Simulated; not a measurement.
# Be2Li2P2, PBE0: a self-consistent calculation at fixed positions

Program: an electronic-structure code (development build), plane waves with its own PAW datasets. The cell is strained, with displaced atoms. It was generated, and needn't be a real material.

## Input

Lengths are in Å, energies in eV and positions fractional. Keys for the starting density, mixing and convergence are left out.

```yaml
crystal:
  lattice:
    - [3.709105, 0.015804, -0.023864]
    - [0.015804, 3.610594, -0.031263]
    - [-0.039798, -0.052136, 6.007787]
  atoms:
    - { symbol: Be, position: [0.996116, 0.992961, 0.004471] }
    - { symbol: Be, position: [0.504518, 0.515952, 0.018306] }
    - { symbol: Li, position: [0.507343, 0.010681, 0.678051] }
    - { symbol: Li, position: [0.009713, 0.519807, 0.346619] }
    - { symbol: P, position: [0.507533, 0.013057, 0.225276] }
    - { symbol: P, position: [0.968048, 0.510876, 0.772148] }
kpoints:
  mp_grid: { grid: [3, 4, 2], shift: [0, 0, 0] }
magnetization:
  spin_polarized: false
scf:
  occupations: { method: cold, width: 0.0144 }
hamiltonian:
  pseudopotentials: { kind: paw }
  xc: pbe0
basis:
  ecutwfc: 420
```

## Result

The hybrid ran on the mesh above. Its free energy and density were then corrected to a 5×5×3 mesh, by adding the change that a PBE run showed between the two meshes.

- Free energy: -2111.6767 eV per cell, -351.9461 eV per atom (its zero depends on the PAW datasets)
- Valence electrons: 20
- k-points at the start of the run: 14
- Spin: not polarised

Electrons near each atom are the smooth valence density's integral over a sphere (radii in Å: Be 1.31, Li 1.40, P 1.39). The spheres may overlap, only waves up to 11 Å⁻¹ are summed, and the values aren't ionic charges.

| Atom | Electrons |
|---|---|
| Be 1 | 2.08 |
| Be 2 | 2.12 |
| Li 3 | 2.79 |
| Li 4 | 2.75 |
| P 5 | 4.76 |
| P 6 | 4.68 |

Long-wave Fourier components of the smooth valence density, as the integral over the cell of the density times exp(-iG·r), in electrons:

| h k l | d, Å | Re | Im |
|---|---|---|---|
| 0 0 1 | 6.007 | 1.51 | 0.04 |
| 1 0 0 | 3.709 | -0.07 | 0.70 |
| 0 1 0 | 3.610 | 0.02 | 0.21 |
| 1 0 -1 | 3.174 | 0.21 | -0.73 |
| 1 0 1 | 3.138 | -0.79 | 0.94 |
| 0 1 -1 | 3.118 | 0.27 | 0.70 |
| 0 1 1 | 3.071 | 0.31 | -0.57 |
| 0 0 2 | 3.003 | -4.24 | 0.07 |
| 1 1 0 | 2.598 | -5.16 | 0.49 |
| 1 -1 0 | 2.576 | -5.09 | -0.50 |
| 1 1 -1 | 2.403 | 1.52 | -0.10 |
| 1 -1 1 | 2.370 | 1.98 | -0.08 |
| 1 1 1 | 2.366 | 2.09 | -0.42 |
| 1 -1 -1 | 2.365 | 1.65 | 0.16 |

This state isn't known to be the ground state.
